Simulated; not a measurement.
# H2Y2C, a composed functional: a self-consistent calculation at fixed positions

Program: an electronic-structure code (development build), plane waves with its own PAW datasets. The cell is a slab in vacuum. It was generated, and needn't be a real material.

## Input

Lengths are in Å, energies in eV and positions fractional. Keys for the starting density, mixing and convergence are left out.

```yaml
crystal:
  lattice:
    - [3.702623, 0.0, 0.0]
    - [-0.114497, -5.966387, 0.0]
    - [0.0, 0.0, 19.1895315]
  atoms:
    - { symbol: H, position: [0.406109, 0.566307, 0.44294985] }
    - { symbol: H, position: [0.893822, 0.393016, 0.5049643] }
    - { symbol: "Y", position: [0.358879, 0.256905, 0.45929261] }
    - { symbol: "Y", position: [0.901896, 0.770402, 0.506478] }
    - { symbol: C, position: [0.436581, 0.006883, 0.55705016] }
kpoints:
  mp_grid: { grid: [5, 3, 1], shift: [0.0, 0.5, 0.0] }
magnetization:
  spin_polarized: false
scf:
  occupations: { method: methfessel_paxton, width: 0.1337 }
  lower_state_search: "off"
hamiltonian:
  pseudopotentials: { kind: paw }
  xc:
    exchange: { pbe: { weight: 1.0, kappa: 0.907, mu: 0.1137 } }
    correlation: pbesol
efield:
  axis: 3
  dipole_correction: true
basis:
  ecutwfc: 420
```

## Result

- Free energy: -7851.5694 eV per cell, -1570.3139 eV per atom (its zero depends on the PAW datasets)
- Energy extrapolated to zero smearing: -7851.5669 eV per cell
- Valence electrons: 28
- k-points at the start of the run: 8
- Spin: not polarised

Electrons near each atom are the smooth valence density's integral over a sphere (radii in Å: H 0.66, Y 1.40, C 1.06). The spheres may overlap, only waves up to 11 Å⁻¹ are summed, and the values aren't ionic charges.

| Atom | Electrons |
|---|---|
| H 1 | 0.68 |
| H 2 | 0.66 |
| Y 3 | 8.97 |
| Y 4 | 8.81 |
| C 5 | 3.30 |

Long-wave Fourier components of the smooth valence density, as its integral over the cell times exp(-iG·r), in electrons:

| h k l | d, Å | Re | Im |
|---|---|---|---|
| 0 0 1 | 19.189 | -26.7 | -1.13 |
| 0 0 2 | 9.595 | 23.3 | 2.04 |
| 0 0 3 | 6.396 | -18.6 | -2.64 |
| 0 1 0 | 5.966 | 2.88 | -0.43 |
| 0 1 1 | 5.697 | -4.79 | 1.92 |
| 0 1 -1 | 5.697 | -0.50 | -1.54 |
| 0 1 2 | 5.067 | 6.00 | -2.65 |
| 0 1 -2 | 5.067 | -1.96 | 3.59 |
| 0 0 4 | 4.797 | 13.5 | 2.97 |
| 0 1 3 | 4.363 | -6.51 | 2.53 |
| 0 1 -3 | 4.363 | 4.09 | -5.34 |
| 0 0 5 | 3.838 | -8.81 | -3.04 |
| 0 1 4 | 3.739 | 6.43 | -1.64 |
| 0 1 -4 | 3.739 | -5.61 | 6.50 |

This state isn't known to be the ground state.
